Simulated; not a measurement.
# HSnTlCa, r2SCAN: a self-consistent calculation at fixed positions

Program: an electronic-structure code (development build), plane waves with its own PAW datasets. The cell is a known structure type with other elements put in, at an estimated volume, with no exact symmetry. It was generated, and needn't be a real material.

## Input

Lengths are in Å, energies in eV and positions fractional. Keys for the starting density, mixing and convergence are left out.

```yaml
crystal:
  lattice:
    - [2.28444445, 3.90391646, -0.05390789]
    - [-2.26692054, 3.89379888, -0.02260914]
    - [-0.03545795, -0.05004706, 5.14579374]
  atoms:
    - { symbol: H, position: [0.669584, 0.667768, 0.964294] }
    - { symbol: Sn, position: [0.345013, 0.318751, 0.446577] }
    - { symbol: Tl, position: [0.656388, 0.68382, 0.624443] }
    - { symbol: Ca, position: [0.018165, 0.990537, 0.996668] }
kpoints:
  mp_grid: { grid: [5, 5, 4], shift: [0.5, 0.5, 0.0] }
magnetization:
  spin_polarized: false
scf:
  occupations: { method: fermi_dirac }
  lower_state_search: "off"
hamiltonian:
  pseudopotentials: { kind: paw }
  xc: r2scan
basis:
  ecutwfc: 500
```

## Result

- Free energy: -19335.3554 eV per cell, -4833.8389 eV per atom (its zero depends on the PAW datasets)
- Energy extrapolated to zero smearing: -19335.3543 eV per cell
- Valence electrons: 38
- k-points at the start of the run: 51
- Spin: not polarised

Electrons near each atom are the smooth valence density's integral over a sphere (radii in Å: H 0.66, Sn 1.40, Tl 1.40, Ca 1.40). The spheres may overlap, only waves up to 11 Å⁻¹ are summed, and the values aren't ionic charges.

| Atom | Electrons |
|---|---|
| H 1 | 0.68 |
| Sn 2 | 12.38 |
| Tl 3 | 11.63 |
| Ca 4 | 8.32 |

Long-wave Fourier components of the smooth valence density, as its integral over the cell times exp(-iG·r), in electrons:

| h k l | d, Å | Re | Im |
|---|---|---|---|
| 0 0 1 | 5.145 | -9.44 | 3.82 |
| 1 0 0 | 3.938 | -4.29 | -1.01 |
| 0 1 0 | 3.923 | -1.52 | 0.07 |
| 1 1 0 | 3.898 | -3.66 | 0.09 |
| 1 0 -1 | 3.160 | 19.5 | 3.48 |
| 1 1 -1 | 3.137 | 5.38 | -2.21 |
| 0 1 1 | 3.123 | 3.41 | 2.69 |
| 0 1 -1 | 3.117 | 18.1 | 4.28 |
| 1 0 1 | 3.095 | 5.92 | 1.11 |
| 1 1 1 | 3.078 | 18.7 | -4.55 |
| 0 0 2 | 2.572 | 10.9 | -0.96 |
| 1 -1 0 | 2.276 | 15.4 | -0.92 |
| 2 1 0 | 2.261 | 15.5 | -0.96 |
| 1 2 0 | 2.253 | 15.3 | -0.04 |

This state isn't known to be the ground state.
